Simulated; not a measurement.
# VF3, r2SCAN: a self-consistent calculation at fixed positions

Program: an electronic-structure code (development build), plane waves with its own PAW datasets. The cell is a known structure type with other elements put in, at an estimated volume. It was generated, and needn't be a real material.

## Input

Lengths are in Å, energies in eV and positions fractional. Keys for the starting density, mixing and convergence are left out.

```yaml
crystal:
  lattice:
    - [3.80717168, 0.0, 0.0]
    - [0.0, 3.80717168, 0.0]
    - [0.0, 0.0, 3.80717168]
  atoms:
    - { symbol: V, position: [0.0, 0.0, 0.0], spin: 2.0 }
    - { symbol: F, position: [0.5, 0.0, 0.0] }
    - { symbol: F, position: [0.0, 0.5, 0.0] }
    - { symbol: F, position: [0.0, 0.0, 0.5] }
kpoints:
  mp_grid: { grid: [5, 5, 5], shift: [0.0, 0.0, 0.0] }
magnetization:
  spin_polarized: true
scf:
  occupations: { method: fermi_dirac, width: 0.012 }
hamiltonian:
  pseudopotentials: { kind: paw }
  xc: r2scan
basis:
  ecutwfc: 500
```

## Result

- Free energy: -5350.6003 eV per cell, -1337.6501 eV per atom (its zero depends on the PAW datasets)
- Energy extrapolated to zero smearing: -5350.5996 eV per cell
- Valence electrons: 34
- k-points at the start of the run: 63 (the crystal's symmetry wasn't imposed)
- Spin: collinear
- Total spin moment of the cell: about 2.0 μB

Electrons near each atom are the smooth valence density's integral over a sphere (radii in Å: V 1.40, F 0.96). The spheres may overlap, only waves up to 11 Å⁻¹ are summed, and the values aren't ionic charges. The spin moments are the program's own, from other spheres that don't overlap.

| Atom | Electrons | Spin moment, μB |
|---|---|---|
| V 1 | 13.16 | 1.52 |
| F 2 | 6.80 | 0.01 |
| F 3 | 6.81 | 0.01 |
| F 4 | 6.81 | 0.01 |

Long-wave Fourier components of the smooth valence density, as the integral over the cell of the density times exp(-iG·r), in electrons:

| h k l | d, Å | Re | Im |
|---|---|---|---|
| 0 0 1 | 3.807 | 15.4 | 0.00 |
| 0 1 0 | 3.807 | 15.4 | 0.00 |
| 1 0 0 | 3.807 | 15.4 | 0.00 |
| 0 1 1 | 2.692 | 2.43 | 0.00 |
| 0 1 -1 | 2.692 | 2.37 | 0.00 |
| 1 0 1 | 2.692 | 2.43 | 0.00 |
| 1 0 -1 | 2.692 | 2.37 | 0.00 |
| 1 1 0 | 2.692 | 2.43 | 0.00 |
| 1 -1 0 | 2.692 | 2.37 | 0.00 |
| 1 1 1 | 2.198 | -6.81 | 0.00 |
| 1 1 -1 | 2.198 | -6.85 | 0.00 |
| 1 -1 1 | 2.198 | -6.85 | 0.00 |
| 1 -1 -1 | 2.198 | -6.85 | 0.00 |
| 0 0 2 | 1.904 | 16.8 | 0.00 |

This state isn't known to be the ground state.
